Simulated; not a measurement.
# Sb2Mn2, revPBE: a self-consistent calculation at fixed positions

Program: an electronic-structure code (development build), plane waves with its own PAW datasets. The cell matches entry 1538216 of the Crystallography Open Database, at 1.003 times its volume per atom.

## Input

Lengths are in Å, energies in eV and positions fractional. Keys for the starting density, mixing and convergence are left out.

```yaml
crystal:
  lattice:
    - [2.062314, 3.572028, 0.0]
    - [-2.062314, 3.572028, 0.0]
    - [0.0, 0.0, 5.80151]
  atoms:
    - { symbol: Sb, position: [0.3333, 0.3334, 0.25] }
    - { symbol: Sb, position: [0.6666, 0.6667, 0.75] }
    - { symbol: Mn, position: [0.0, 0.0, 0.0] }
    - { symbol: Mn, position: [0.0, 0.0, 0.5] }
kpoints:
  mp_grid: { grid: [5, 5, 3], shift: [0.0, 0.0, 0.0] }
magnetization:
  spin_polarized: false
scf:
  occupations: { method: fermi_dirac }
  lower_state_search: "off"
hamiltonian:
  pseudopotentials: { kind: paw }
  xc: revpbe
basis:
  ecutwfc: 420
```

## Result

- Free energy: -20783.8737 eV per cell, -5195.9684 eV per atom (its zero depends on the PAW datasets)
- Energy extrapolated to zero smearing: -20783.7035 eV per cell
- Valence electrons: 60
- k-points at the start of the run: 18
- Spin: not polarised

Electrons near each atom are the smooth valence density's integral over a sphere (radii in Å: Sb 1.40, Mn 1.40). The spheres may overlap, only waves up to 11 Å⁻¹ are summed, and the values aren't ionic charges.

| Atom | Electrons |
|---|---|
| Sb 1 | 13.10 |
| Sb 2 | 13.10 |
| Mn 3 | 14.33 |
| Mn 4 | 14.33 |

Long-wave Fourier components of the smooth valence density, as its integral over the cell times exp(-iG·r), in electrons:

| h k l | d, Å | Re | Im |
|---|---|---|---|
| 0 1 0 | 3.572 | 12.8 | 0.00 |
| 1 0 0 | 3.572 | 12.8 | 0.00 |
| 1 1 0 | 3.572 | 12.8 | 0.00 |
| 0 1 1 | 3.042 | -15.5 | 0.00 |
| 0 1 -1 | 3.042 | 15.5 | 0.00 |
| 1 0 1 | 3.042 | -15.5 | 0.00 |
| 1 0 -1 | 3.042 | 15.5 | 0.00 |
| 1 1 1 | 3.042 | 15.5 | 0.00 |
| 1 1 -1 | 3.042 | -15.5 | 0.00 |
| 0 0 2 | 2.901 | 3.10 | 0.00 |
| 0 1 2 | 2.252 | 23.4 | 0.00 |
| 0 1 -2 | 2.252 | 23.4 | 0.00 |
| 1 0 2 | 2.252 | 23.4 | 0.00 |
| 1 0 -2 | 2.252 | 23.4 | 0.00 |

This state isn't known to be the ground state.
